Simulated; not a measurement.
# Rh2Sn4, PBE: a self-consistent calculation at fixed positions

Program: an electronic-structure code (development build), plane waves with its own PAW datasets. The cell matches entry 1539290 of the Crystallography Open Database, at 1.039 times its volume per atom.

## Input

Lengths are in Å, energies in eV and positions fractional. Keys for the starting density, mixing and convergence are left out.

```yaml
crystal:
  lattice:
    - [-3.2404584, 3.2404584, 2.85806607]
    - [3.2404584, -3.2404584, 2.85806607]
    - [3.2404584, 3.2404584, -2.85806607]
  atoms:
    - { symbol: Rh, position: [0.25, 0.25, 0.0] }
    - { symbol: Rh, position: [0.75, 0.75, 0.0] }
    - { symbol: Sn, position: [0.66, 0.16, 0.82] }
    - { symbol: Sn, position: [0.16, 0.34, 0.5] }
    - { symbol: Sn, position: [0.34, 0.84, 0.18] }
    - { symbol: Sn, position: [0.84, 0.66, 0.5] }
kpoints:
  mp_grid: { grid: [4, 4, 4], shift: [0.5, 0.5, 0.5] }
magnetization:
  spin_polarized: false
scf:
  occupations: { method: fermi_dirac, width: 0.0844 }
  lower_state_search: "off"
hamiltonian:
  pseudopotentials: { kind: paw }
  xc: pbe
basis:
  ecutwfc: 420
```

## Result

- Free energy: -36905.0070 eV per cell, -6150.8345 eV per atom (its zero depends on the PAW datasets)
- Energy extrapolated to zero smearing: -36904.9841 eV per cell
- Valence electrons: 90
- k-points at the start of the run: 11
- Spin: not polarised

Electrons near each atom are the smooth valence density's integral over a sphere (radii in Å: Rh 1.40, Sn 1.40). The spheres may overlap, only waves up to 11 Å⁻¹ are summed, and the values aren't ionic charges.

| Atom | Electrons |
|---|---|
| Rh 1 | 16.33 |
| Rh 2 | 16.33 |
| Sn 3 | 12.27 |
| Sn 4 | 12.27 |
| Sn 5 | 12.27 |
| Sn 6 | 12.27 |

Long-wave Fourier components of the smooth valence density, as its integral over the cell times exp(-iG·r), in electrons:

| h k l | d, Å | Re | Im |
|---|---|---|---|
| 0 0 1 | 4.583 | 15.3 | 0.00 |
| 1 -1 0 | 4.583 | 15.3 | 0.00 |
| 1 -1 1 | 3.240 | 8.14 | 0.00 |
| 1 -1 -1 | 3.240 | 8.14 | 0.00 |
| 1 1 -1 | 2.858 | 10.6 | 0.00 |
| 0 1 1 | 2.585 | 21.6 | 0.00 |
| 0 1 -2 | 2.585 | -21.6 | 0.00 |
| 1 0 1 | 2.585 | -21.6 | 0.00 |
| 1 0 -2 | 2.585 | 21.6 | 0.00 |
| 1 -2 0 | 2.585 | -21.6 | 0.00 |
| 1 -2 1 | 2.585 | 21.6 | 0.00 |
| 2 -1 0 | 2.585 | 21.6 | 0.00 |
| 2 -1 -1 | 2.585 | -21.6 | 0.00 |
| 0 2 -1 | 2.425 | -25.0 | 0.00 |

This state isn't known to be the ground state.
